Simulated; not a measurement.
# Ge2O8Mn2Li4, a composed functional: a self-consistent calculation at fixed positions

Program: an electronic-structure code (development build), plane waves with its own PAW datasets. The cell is a slab in vacuum. It was generated, and needn't be a real material.

## Input

Lengths are in Å, energies in eV and positions fractional. Keys for the starting density, mixing and convergence are left out.

```yaml
crystal:
  lattice:
    - [6.738947, 0.0, 0.0]
    - [0.181865, 5.280435, 0.0]
    - [0.0, 0.0, 20.09299294]
  atoms:
    - { symbol: Ge, position: [0.480716, 0.146293, 0.56787106] }
    - { symbol: Ge, position: [0.98566, 0.800651, 0.45389023] }
    - { symbol: O, position: [0.518184, 0.155571, 0.4275648] }
    - { symbol: O, position: [0.989616, 0.774068, 0.5425846] }
    - { symbol: O, position: [0.265531, 0.292839, 0.54644558] }
    - { symbol: O, position: [0.217762, 0.641814, 0.42303305] }
    - { symbol: O, position: [0.70327, 0.296548, 0.5421073] }
    - { symbol: O, position: [0.794764, 0.649873, 0.42578432] }
    - { symbol: Mn, position: [0.971075, 0.130327, 0.57696696] }
    - { symbol: Mn, position: [0.490772, 0.782573, 0.45479027] }
    - { symbol: Li, position: [0.240988, 0.317228, 0.45794213] }
    - { symbol: Li, position: [0.221027, 0.606073, 0.5684404] }
    - { symbol: Li, position: [0.716406, 0.328978, 0.45100941] }
    - { symbol: Li, position: [0.722112, 0.590253, 0.57511829] }
    - { symbol: O, position: [0.011673, 0.161747, 0.42923363] }
    - { symbol: O, position: [0.487643, 0.803728, 0.55958571] }
kpoints:
  mp_grid: { grid: [3, 4, 1], shift: [0.5, 0.0, 0.0] }
magnetization:
  spin_polarized: false
scf:
  occupations: { method: fermi_dirac }
  lower_state_search: "off"
hamiltonian:
  pseudopotentials: { kind: paw }
  xc:
    exchange: { pbe: { weight: 1.0, kappa: 0.749, mu: 0.2102 } }
    correlation: pbe
efield:
  axis: 3
  dipole_correction: true
basis:
  ecutwfc: 420
```

## Result

- Free energy: -21714.1816 eV per cell, -1357.1363 eV per atom (its zero depends on the PAW datasets)
- Energy extrapolated to zero smearing: -21713.7781 eV per cell
- Valence electrons: 118
- k-points at the start of the run: 7
- Spin: not polarised

Electrons near each atom are the smooth valence density's integral over a sphere (radii in Å: Ge 1.40, O 0.95, Mn 1.40, Li 1.40). The spheres may overlap, only waves up to 11 Å⁻¹ are summed, and the values aren't ionic charges.

| Atom | Electrons |
|---|---|
| Ge 1 | 14.38 |
| Ge 2 | 14.64 |
| O 3 | 5.47 |
| O 4 | 5.73 |
| O 5 | 5.82 |
| O 6 | 5.60 |
| O 7 | 5.73 |
| O 8 | 5.77 |
| Mn 9 | 14.13 |
| Mn 10 | 14.13 |
| Li 11 | 4.24 |
| Li 12 | 3.93 |
| Li 13 | 4.45 |
| Li 14 | 3.83 |
| O 15 | 5.50 |
| O 16 | 5.66 |

Long-wave Fourier components of the smooth valence density, as its integral over the cell times exp(-iG·r), in electrons:

| h k l | d, Å | Re | Im |
|---|---|---|---|
| 0 0 1 | 20.093 | -108 | 1.63 |
| 0 0 2 | 10.046 | 81.8 | -2.44 |
| 1 0 0 | 6.735 | 0.06 | 1.07 |
| 0 0 3 | 6.698 | -45.1 | 2.10 |
| 1 0 1 | 6.386 | 0.10 | -2.02 |
| 1 0 -1 | 6.386 | 0.48 | 0.17 |
| 1 0 2 | 5.594 | -0.97 | 2.65 |
| 1 0 -2 | 5.594 | -1.35 | -1.56 |
| 0 1 0 | 5.280 | 15.5 | 2.64 |
| 0 1 1 | 5.107 | -1.88 | 1.39 |
| 0 1 -1 | 5.107 | -26.0 | -8.12 |
| 0 0 4 | 5.023 | 6.71 | -0.74 |
| 1 0 3 | 4.749 | 2.19 | -3.00 |
| 1 0 -3 | 4.749 | 2.06 | 2.87 |

This state isn't known to be the ground state.
